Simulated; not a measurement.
# H2MoHgLu, a composed functional: a self-consistent calculation at fixed positions

Program: an electronic-structure code (development build), plane waves with its own PAW datasets. The cell is a stack of two films. It was generated, and needn't be a real material.

## Input

Lengths are in Å, energies in eV and positions fractional. Keys for the starting density, mixing and convergence are left out.

```yaml
crystal:
  lattice:
    - [3.309236, -0.08174, 0.062902]
    - [-0.099017, 4.023094, -0.096526]
    - [0.11203, -0.14192, 6.388594]
  atoms:
    - { symbol: H, position: [0.678585, 0.692492, 0.158142] }
    - { symbol: H, position: [0.714913, 0.183713, 0.124477] }
    - { symbol: Mo, position: [0.183415, 0.95016, 0.118993] }
    - { symbol: Hg, position: [0.656801, 0.853991, 0.78261] }
    - { symbol: Lu, position: [0.208512, 0.303759, 0.516755] }
kpoints:
  mp_grid: { grid: [5, 5, 3], shift: [0.0, 0.0, 0.0] }
magnetization:
  spin_polarized: false
scf:
  occupations: { method: fermi_dirac }
  lower_state_search: "off"
hamiltonian:
  pseudopotentials: { kind: paw }
  xc: { exchange: r2scan, correlation: pbe }
basis:
  ecutwfc: 500
```

## Result

- Free energy: -33563.7345 eV per cell, -6712.7469 eV per atom (its zero depends on the PAW datasets)
- Energy extrapolated to zero smearing: -33563.6707 eV per cell
- Valence electrons: 61
- k-points at the start of the run: 38
- Spin: not polarised

Electrons near each atom are the smooth valence density's integral over a sphere (radii in Å: H 0.66, Mo 1.40, Hg 1.40, Lu 1.40). The spheres may overlap, only waves up to 11 Å⁻¹ are summed, and the values aren't ionic charges.

| Atom | Electrons |
|---|---|
| H 1 | 0.65 |
| H 2 | 0.68 |
| Mo 3 | 12.55 |
| Hg 4 | 18.77 |
| Lu 5 | 22.79 |

Long-wave Fourier components of the smooth valence density, as its integral over the cell times exp(-iG·r), in electrons:

| h k l | d, Å | Re | Im |
|---|---|---|---|
| 0 0 1 | 6.380 | -8.73 | 10.1 |
| 0 1 0 | 4.016 | 12.1 | -3.49 |
| 0 1 -1 | 3.470 | 21.0 | 19.5 |
| 0 1 1 | 3.332 | 6.67 | 22.9 |
| 1 0 0 | 3.305 | 0.16 | -12.5 |
| 0 0 2 | 3.190 | 5.55 | -8.00 |
| 1 0 1 | 2.977 | -15.9 | 6.13 |
| 1 0 -1 | 2.894 | 8.13 | 21.8 |
| 1 -1 0 | 2.614 | 17.3 | 12.9 |
| 0 1 -2 | 2.554 | -5.97 | -19.8 |
| 1 1 0 | 2.494 | -21.4 | -2.83 |
| 1 -1 1 | 2.469 | -25.8 | -6.84 |
| 0 1 2 | 2.445 | -14.4 | -23.4 |
| 1 -1 -1 | 2.372 | 2.57 | -14.3 |

This state isn't known to be the ground state.
